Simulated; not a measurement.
# Cd2Ge2Li4S8, a composed functional: a self-consistent calculation at fixed positions

Program: an electronic-structure code (development build), plane waves with its own PAW datasets. The cell is a known structure type with other elements put in, at an estimated volume, with no exact symmetry. It was generated, and needn't be a real material.

## Input

Lengths are in Å, energies in eV and positions fractional. Keys for the starting density, mixing and convergence are left out.

```yaml
crystal:
  lattice:
    - [8.11870131, 0.18819259, 0.07955568]
    - [0.16660334, 7.26083182, 0.10988117]
    - [0.06548382, 0.10216471, 6.16447914]
  atoms:
    - { symbol: Cd, position: [0.97099, 0.851324, 0.369584] }
    - { symbol: Cd, position: [0.505792, 0.135403, 0.870952] }
    - { symbol: Ge, position: [0.492749, 0.859573, 0.362989] }
    - { symbol: Ge, position: [0.006285, 0.164959, 0.877757] }
    - { symbol: Li, position: [0.763909, 0.661194, 0.884724] }
    - { symbol: Li, position: [0.765625, 0.326723, 0.362228] }
    - { symbol: Li, position: [0.235116, 0.685683, 0.879411] }
    - { symbol: Li, position: [0.2668, 0.331118, 0.400153] }
    - { symbol: S, position: [0.998183, 0.853672, 0.780832] }
    - { symbol: S, position: [0.503593, 0.155956, 0.292268] }
    - { symbol: S, position: [0.733727, 0.670115, 0.256783] }
    - { symbol: S, position: [0.75719, 0.319432, 0.748683] }
    - { symbol: S, position: [0.2727, 0.69234, 0.25536] }
    - { symbol: S, position: [0.225983, 0.344976, 0.747154] }
    - { symbol: S, position: [0.49294, 0.819104, 0.729513] }
    - { symbol: S, position: [0.008009, 0.204322, 0.212485] }
kpoints:
  mp_grid: { grid: [3, 3, 3], shift: [0.5, 0.5, 0.5] }
magnetization:
  spin_polarized: false
scf:
  occupations: { method: fermi_dirac, width: 0.0123 }
  lower_state_search: "off"
hamiltonian:
  pseudopotentials: { kind: paw }
  xc: { exchange: slater, correlation: pbe }
basis:
  ecutwfc: 420
```

## Result

- Free energy: -32115.4029 eV per cell, -2007.2127 eV per atom (its zero depends on the PAW datasets)
- Energy extrapolated to zero smearing: -32115.4029 eV per cell
- Valence electrons: 128
- k-points at the start of the run: 14
- Spin: not polarised

Electrons near each atom are the smooth valence density's integral over a sphere (radii in Å: Cd 1.40, Ge 1.40, Li 1.40, S 1.32). The spheres may overlap, only waves up to 11 Å⁻¹ are summed, and the values aren't ionic charges.

| Atom | Electrons |
|---|---|
| Cd 1 | 18.66 |
| Cd 2 | 18.69 |
| Ge 3 | 13.12 |
| Ge 4 | 13.15 |
| Li 5 | 2.77 |
| Li 6 | 2.88 |
| Li 7 | 2.90 |
| Li 8 | 2.97 |
| S 9 | 5.24 |
| S 10 | 5.31 |
| S 11 | 5.22 |
| S 12 | 5.20 |
| S 13 | 5.18 |
| S 14 | 5.20 |
| S 15 | 5.27 |
| S 16 | 5.38 |

Long-wave Fourier components of the smooth valence density, as the integral over the cell of the density times exp(-iG·r), in electrons:

| h k l | d, Å | Re | Im |
|---|---|---|---|
| 1 0 0 | 8.111 | -0.10 | 2.70 |
| 0 1 0 | 7.252 | 33.1 | -0.18 |
| 0 0 1 | 6.161 | 0.67 | -0.62 |
| 1 1 0 | 5.533 | -4.57 | 5.88 |
| 1 -1 0 | 5.288 | -2.26 | -3.09 |
| 1 0 1 | 4.953 | -0.68 | -6.47 |
| 1 0 -1 | 4.861 | -5.00 | 3.94 |
| 0 1 1 | 4.769 | 28.2 | -25.5 |
| 0 1 -1 | 4.625 | -27.1 | -24.3 |
| 1 1 1 | 4.194 | -1.83 | -6.09 |
| 2 0 0 | 4.056 | 43.9 | 4.83 |
| 1 1 -1 | 4.043 | -1.93 | -0.57 |
| 1 -1 -1 | 4.033 | -4.96 | 6.67 |
| 1 -1 1 | 3.993 | -5.35 | -5.17 |

This state isn't known to be the ground state.
